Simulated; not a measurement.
# Mg3Pd3Gd3, r2SCAN: a self-consistent calculation at fixed positions

Program: an electronic-structure code (development build), plane waves with its own PAW datasets. The cell is a known structure type with other elements put in, at an estimated volume. It was generated, and needn't be a real material.

## Input

Lengths are in Å, energies in eV and positions fractional. Keys for the starting density, mixing and convergence are left out.

```yaml
crystal:
  lattice:
    - [3.705549, 6.418199, 0.0]
    - [-3.705549, 6.418199, 0.0]
    - [0.0, 0.0, 4.044208]
  atoms:
    - { symbol: Mg, position: [0.754, 0.246, 0.5] }
    - { symbol: Mg, position: [0.246, 0.0, 0.5] }
    - { symbol: Mg, position: [0.0, 0.754, 0.5] }
    - { symbol: Pd, position: [0.0, 0.0, 0.0] }
    - { symbol: Pd, position: [0.3333, 0.3334, 0.5] }
    - { symbol: Pd, position: [0.6667, 0.6666, 0.5] }
    - { symbol: Gd, position: [0.4125, 0.5875, 0.0] }
    - { symbol: Gd, position: [0.5875, 0.0, 0.0] }
    - { symbol: Gd, position: [0.0, 0.4125, 0.0] }
kpoints:
  mp_grid: { grid: [3, 3, 5], shift: [0.0, 0.0, 0.5] }
magnetization:
  spin_polarized: false
scf:
  occupations: { method: cold, width: 0.2853 }
hamiltonian:
  pseudopotentials: { kind: paw }
  xc: r2scan
basis:
  ecutwfc: 500
```

## Result

- Free energy: -54756.6598 eV per cell, -6084.0733 eV per atom (its zero depends on the PAW datasets)
- Energy extrapolated to zero smearing: -54756.8352 eV per cell
- Valence electrons: 138
- k-points at the start of the run: 23 (the crystal's symmetry wasn't imposed)
- Spin: not polarised

Electrons near each atom are the smooth valence density's integral over a sphere (radii in Å: Mg 1.40, Pd 1.40, Gd 1.40). The spheres may overlap, only waves up to 11 Å⁻¹ are summed, and the values aren't ionic charges.

| Atom | Electrons |
|---|---|
| Mg 1 | 9.08 |
| Mg 2 | 9.08 |
| Mg 3 | 9.08 |
| Pd 4 | 17.43 |
| Pd 5 | 17.41 |
| Pd 6 | 17.41 |
| Gd 7 | 15.87 |
| Gd 8 | 15.87 |
| Gd 9 | 15.87 |

Long-wave Fourier components of the smooth valence density, as its integral over the cell times exp(-iG·r), in electrons:

| h k l | d, Å | Re | Im |
|---|---|---|---|
| 0 1 0 | 6.418 | -1.48 | 0.00 |
| 1 0 0 | 6.418 | -1.47 | 0.00 |
| 1 1 0 | 6.418 | -1.47 | 0.00 |
| 0 0 1 | 4.044 | 0.69 | 0.00 |
| 1 -1 0 | 3.705 | 17.7 | 8.66 |
| 1 2 0 | 3.705 | 17.7 | 8.66 |
| 2 1 0 | 3.705 | 17.7 | -8.66 |
| 0 1 1 | 3.422 | 9.65 | 0.00 |
| 0 1 -1 | 3.422 | 9.65 | 0.00 |
| 1 0 1 | 3.422 | 9.64 | 0.00 |
| 1 0 -1 | 3.422 | 9.64 | 0.00 |
| 1 1 1 | 3.422 | 9.64 | 0.00 |
| 1 1 -1 | 3.422 | 9.64 | 0.00 |
| 0 2 0 | 3.209 | 14.0 | 0.00 |

This state isn't known to be the ground state.
